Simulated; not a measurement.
# Sr2Al4H8, r2SCAN: a self-consistent calculation at fixed positions

Program: an electronic-structure code (development build), plane waves with its own PAW datasets. The cell is a known structure type with other elements put in, at an estimated volume. It was generated, and needn't be a real material.

## Input

Lengths are in Å, energies in eV and positions fractional. Keys for the starting density, mixing and convergence are left out.

```yaml
crystal:
  lattice:
    - [0.0, 5.768666, 0.0]
    - [5.768666, 0.0, 0.0]
    - [2.884333, 2.884333, -5.772899]
  atoms:
    - { symbol: Sr, position: [0.0, 0.0, 0.0] }
    - { symbol: Sr, position: [0.75, 0.25, 0.5] }
    - { symbol: Al, position: [0.24, 0.24, 0.52] }
    - { symbol: Al, position: [0.99, 0.49, 0.02] }
    - { symbol: Al, position: [0.51, 0.01, 0.98] }
    - { symbol: Al, position: [0.76, 0.76, 0.48] }
    - { symbol: H, position: [0.86, 0.7, 0.6] }
    - { symbol: H, position: [0.45, 0.79, 0.1] }
    - { symbol: H, position: [0.54, 0.7, 0.6] }
    - { symbol: H, position: [0.45, 0.11, 0.1] }
    - { symbol: H, position: [0.89, 0.55, 0.9] }
    - { symbol: H, position: [0.3, 0.14, 0.4] }
    - { symbol: H, position: [0.21, 0.55, 0.9] }
    - { symbol: H, position: [0.3, 0.46, 0.4] }
kpoints:
  mp_grid: { grid: [4, 4, 3], shift: [0.0, 0.0, 0.5] }
magnetization:
  spin_polarized: false
scf:
  occupations: { method: fermi_dirac }
  lower_state_search: "off"
hamiltonian:
  pseudopotentials: { kind: paw }
  xc: r2scan
basis:
  ecutwfc: 500
```

## Result

- Free energy: -9368.0943 eV per cell, -669.1496 eV per atom (its zero depends on the PAW datasets)
- Energy extrapolated to zero smearing: -9367.9661 eV per cell
- Valence electrons: 40
- k-points at the start of the run: 17
- Spin: not polarised

Electrons near each atom are the smooth valence density's integral over a sphere (radii in Å: Sr 1.40, Al 1.40, H 0.66). The spheres may overlap, only waves up to 11 Å⁻¹ are summed, and the values aren't ionic charges.

| Atom | Electrons |
|---|---|
| Sr 1 | 8.29 |
| Sr 2 | 8.29 |
| Al 3 | 3.31 |
| Al 4 | 3.31 |
| Al 5 | 3.31 |
| Al 6 | 3.31 |
| H 7 | 0.89 |
| H 8 | 0.89 |
| H 9 | 0.89 |
| H 10 | 0.89 |
| H 11 | 0.89 |
| H 12 | 0.89 |
| H 13 | 0.89 |
| H 14 | 0.89 |

Long-wave Fourier components of the smooth valence density, as its integral over the cell times exp(-iG·r), in electrons:

| h k l | d, Å | Re | Im |
|---|---|---|---|
| 0 1 0 | 5.160 | 5.74 | -5.74 |
| 0 1 1 | 5.160 | 5.74 | 5.74 |
| 1 0 0 | 5.160 | 5.74 | 5.74 |
| 1 0 1 | 5.160 | 5.74 | -5.74 |
| 1 1 0 | 3.331 | 4.61 | 0.00 |
| 1 1 2 | 3.331 | 4.61 | 0.00 |
| 1 -1 1 | 3.331 | 4.61 | 0.00 |
| 1 -1 -1 | 3.331 | 4.61 | 0.00 |
| 0 1 2 | 3.201 | 6.06 | -6.06 |
| 0 1 -1 | 3.201 | 6.06 | 6.06 |
| 1 0 2 | 3.201 | 6.06 | 6.06 |
| 1 0 -1 | 3.201 | 6.06 | -6.06 |
| 0 0 2 | 2.886 | 11.8 | 0.00 |
| 0 2 1 | 2.884 | 12.5 | 0.00 |

This state isn't known to be the ground state.
